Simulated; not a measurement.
# Au4Zr2, PBE: a self-consistent calculation at fixed positions

Program: an electronic-structure code (development build), plane waves with its own PAW datasets. The cell is a known structure type with other elements put in, at an estimated volume. It was generated, and needn't be a real material.

## Input

Lengths are in Å, energies in eV and positions fractional. Keys for the starting density, mixing and convergence are left out.

```yaml
crystal:
  lattice:
    - [0.0, 3.916615, 3.916615]
    - [3.916615, 0.0, 3.916615]
    - [3.916615, 3.916615, 0.0]
  atoms:
    - { symbol: Au, position: [0.625, 0.625, 0.625] }
    - { symbol: Au, position: [0.125, 0.625, 0.625] }
    - { symbol: Au, position: [0.625, 0.625, 0.125] }
    - { symbol: Au, position: [0.625, 0.125, 0.625] }
    - { symbol: Zr, position: [0.0, 0.0, 0.0] }
    - { symbol: Zr, position: [0.25, 0.25, 0.25] }
kpoints:
  mp_grid: { grid: [4, 4, 4], shift: [0.0, 0.0, 0.0] }
magnetization:
  spin_polarized: false
scf:
  occupations: { method: fermi_dirac }
  lower_state_search: "off"
hamiltonian:
  pseudopotentials: { kind: paw }
  xc: pbe
basis:
  ecutwfc: 420
```

## Result

- Free energy: -60966.0312 eV per cell, -10161.0052 eV per atom (its zero depends on the PAW datasets)
- Energy extrapolated to zero smearing: -60965.8538 eV per cell
- Valence electrons: 100
- k-points at the start of the run: 8
- Spin: not polarised

Electrons near each atom are the smooth valence density's integral over a sphere (radii in Å: Au 1.40, Zr 1.40). The spheres may overlap, only waves up to 11 Å⁻¹ are summed, and the values aren't ionic charges.

| Atom | Electrons |
|---|---|
| Au 1 | 17.95 |
| Au 2 | 17.95 |
| Au 3 | 17.95 |
| Au 4 | 17.95 |
| Zr 5 | 9.78 |
| Zr 6 | 9.78 |

Long-wave Fourier components of the smooth valence density, as its integral over the cell times exp(-iG·r), in electrons:

| h k l | d, Å | Re | Im |
|---|---|---|---|
| 0 0 1 | 4.522 | -13.0 | 13.0 |
| 0 1 0 | 4.522 | -13.0 | 13.0 |
| 1 0 0 | 4.522 | -13.0 | 13.0 |
| 1 1 1 | 4.522 | -13.0 | -13.0 |
| 0 1 -1 | 2.769 | 10.5 | 0.00 |
| 1 0 -1 | 2.769 | 10.5 | 0.00 |
| 1 1 2 | 2.769 | 10.5 | 0.00 |
| 1 2 1 | 2.769 | 10.5 | 0.00 |
| 1 -1 0 | 2.769 | 10.5 | 0.00 |
| 2 1 1 | 2.769 | 10.5 | 0.00 |
| 1 2 2 | 2.362 | 17.0 | -17.0 |
| 2 1 2 | 2.362 | 17.0 | -17.0 |
| 0 1 2 | 2.362 | 17.0 | 17.0 |
| 0 2 1 | 2.362 | 17.0 | 17.0 |

This state isn't known to be the ground state.
